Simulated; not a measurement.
# F6Ge2Cu2, a composed functional +U: a self-consistent calculation at fixed positions

Program: an electronic-structure code (development build), plane waves with its own PAW datasets. The cell is a known structure type with other elements put in, at an estimated volume. It was generated, and needn't be a real material.

## Input

Lengths are in Å, energies in eV and positions fractional. Keys for the starting density, mixing and convergence are left out.

```yaml
crystal:
  lattice:
    - [5.10346637, 0.0, 0.0]
    - [0.0, 8.98676901, 0.0]
    - [0.0, 0.0, 3.1204351]
  atoms:
    - { symbol: F, position: [0.87, 0.25, 0.0] }
    - { symbol: F, position: [0.13, 0.75, 0.0] }
    - { symbol: F, position: [0.2813, 0.0838, 0.5] }
    - { symbol: F, position: [0.7187, 0.9162, 0.5] }
    - { symbol: F, position: [0.2813, 0.4162, 0.5] }
    - { symbol: F, position: [0.7187, 0.5838, 0.5] }
    - { symbol: Ge, position: [0.0743, 0.25, 0.5] }
    - { symbol: Ge, position: [0.9257, 0.75, 0.5] }
    - { symbol: Cu, position: [0.5, 0.0, 0.0] }
    - { symbol: Cu, position: [0.5, 0.5, 0.0] }
kpoints:
  mp_grid: { grid: [4, 2, 6], shift: [0.5, 0.0, 0.5] }
magnetization:
  spin_polarized: false
scf:
  occupations: { method: fermi_dirac, width: 0.0294 }
  lower_state_search: "off"
hamiltonian:
  pseudopotentials: { kind: paw }
  xc: { exchange: pbe, correlation: lyp }
  hubbard:
    projectors: all-electron-ortho-atomic
    sites: [{ species: Cu, l: d, u_eff: 4.52 }]
basis:
  ecutwfc: 420
```

## Result

- Free energy: -26691.0629 eV per cell, -2669.1063 eV per atom (its zero depends on the PAW datasets)
- Energy extrapolated to zero smearing: -26691.0628 eV per cell
- Valence electrons: 108
- k-points at the start of the run: 12
- Spin: not polarised

Electrons near each atom are the smooth valence density's integral over a sphere (radii in Å: F 0.96, Ge 1.40, Cu 1.40). The spheres may overlap, only waves up to 11 Å⁻¹ are summed, and the values aren't ionic charges.

| Atom | Electrons |
|---|---|
| F 1 | 6.78 |
| F 2 | 6.78 |
| F 3 | 6.78 |
| F 4 | 6.78 |
| F 5 | 6.78 |
| F 6 | 6.78 |
| Ge 7 | 13.93 |
| Ge 8 | 13.93 |
| Cu 9 | 18.46 |
| Cu 10 | 18.46 |

Eigenvalues of the Hubbard occupation matrices (for one spin):

- Cu 9 3d: 0.98 0.99 1.00 1.00 1.00
- Cu 10 3d: 0.98 0.99 1.00 1.00 1.00

Long-wave Fourier components of the smooth valence density, as its integral over the cell times exp(-iG·r), in electrons:

| h k l | d, Å | Re | Im |
|---|---|---|---|
| 1 0 0 | 5.104 | -9.30 | 0.00 |
| 0 2 0 | 4.493 | 10.5 | 0.00 |
| 1 1 0 | 4.438 | -13.4 | 0.00 |
| 1 -1 0 | 4.438 | 13.4 | 0.00 |
| 1 2 0 | 3.373 | -58.8 | 0.00 |
| 1 -2 0 | 3.373 | -58.8 | 0.00 |
| 0 0 1 | 3.120 | -0.91 | 0.00 |
| 1 0 1 | 2.662 | -32.8 | 0.00 |
| 1 0 -1 | 2.662 | -32.8 | 0.00 |
| 1 3 0 | 2.583 | -18.9 | 0.00 |
| 1 -3 0 | 2.583 | 18.9 | 0.00 |
| 0 2 1 | 2.563 | 25.0 | 0.00 |
| 0 2 -1 | 2.563 | 25.0 | 0.00 |
| 1 1 1 | 2.553 | 24.9 | 0.00 |

This state isn't known to be the ground state.
